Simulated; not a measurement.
# InRb2Br6Na, PBE: a self-consistent calculation at fixed positions

Program: an electronic-structure code (development build), plane waves with its own PAW datasets. The cell is a known structure type with other elements put in, at an estimated volume. It was generated, and needn't be a real material.

## Input

Lengths are in Å, energies in eV and positions fractional. Keys for the starting density, mixing and convergence are left out.

```yaml
crystal:
  lattice:
    - [0.0, 5.341811, 5.341811]
    - [5.341811, 0.0, 5.341811]
    - [5.341811, 5.341811, 0.0]
  atoms:
    - { symbol: In, position: [0.5, 0.5, 0.5] }
    - { symbol: Rb, position: [0.25, 0.25, 0.25] }
    - { symbol: Rb, position: [0.75, 0.75, 0.75] }
    - { symbol: Br, position: [0.73859, 0.26141, 0.26141] }
    - { symbol: Br, position: [0.26141, 0.73859, 0.26141] }
    - { symbol: Br, position: [0.26141, 0.73859, 0.73859] }
    - { symbol: Br, position: [0.73859, 0.26141, 0.73859] }
    - { symbol: Br, position: [0.26141, 0.26141, 0.73859] }
    - { symbol: Br, position: [0.73859, 0.73859, 0.26141] }
    - { symbol: Na, position: [0.0, 0.0, 0.0] }
kpoints:
  mp_grid: { grid: [3, 3, 3], shift: [0.0, 0.0, 0.0] }
magnetization:
  spin_polarized: false
scf:
  occupations: { method: gaussian, width: 0.0379 }
  lower_state_search: "off"
hamiltonian:
  pseudopotentials: { kind: paw }
  xc: pbe
basis:
  ecutwfc: 420
```

## Result

- Free energy: -30330.8958 eV per cell, -3033.0896 eV per atom (its zero depends on the PAW datasets)
- Energy extrapolated to zero smearing: -30330.8958 eV per cell
- Valence electrons: 82
- k-points at the start of the run: 4
- Spin: not polarised

Electrons near each atom are the smooth valence density's integral over a sphere (radii in Å: In 1.40, Rb 1.40, Br 1.40, Na 1.40). The spheres may overlap, only waves up to 11 Å⁻¹ are summed, and the values aren't ionic charges.

| Atom | Electrons |
|---|---|
| In 1 | 11.61 |
| Rb 2 | 7.43 |
| Rb 3 | 7.43 |
| Br 4 | 6.17 |
| Br 5 | 6.17 |
| Br 6 | 6.17 |
| Br 7 | 6.17 |
| Br 8 | 6.17 |
| Br 9 | 6.17 |
| Na 10 | 8.34 |

Long-wave Fourier components of the smooth valence density, as its integral over the cell times exp(-iG·r), in electrons:

| h k l | d, Å | Re | Im |
|---|---|---|---|
| 0 0 1 | 6.168 | -5.39 | 0.00 |
| 0 1 0 | 6.168 | -5.39 | 0.00 |
| 1 0 0 | 6.168 | -5.39 | 0.00 |
| 1 1 1 | 6.168 | -5.39 | 0.00 |
| 0 1 1 | 5.342 | 15.8 | 0.00 |
| 1 0 1 | 5.342 | 15.8 | 0.00 |
| 1 1 0 | 5.342 | 15.8 | 0.00 |
| 0 1 -1 | 3.777 | 18.6 | 0.00 |
| 1 0 -1 | 3.777 | 18.6 | 0.00 |
| 1 1 2 | 3.777 | 18.6 | 0.00 |
| 1 2 1 | 3.777 | 18.6 | 0.00 |
| 1 -1 0 | 3.777 | 18.6 | 0.00 |
| 2 1 1 | 3.777 | 18.6 | 0.00 |
| 0 1 2 | 3.221 | -0.66 | 0.00 |

This state isn't known to be the ground state.
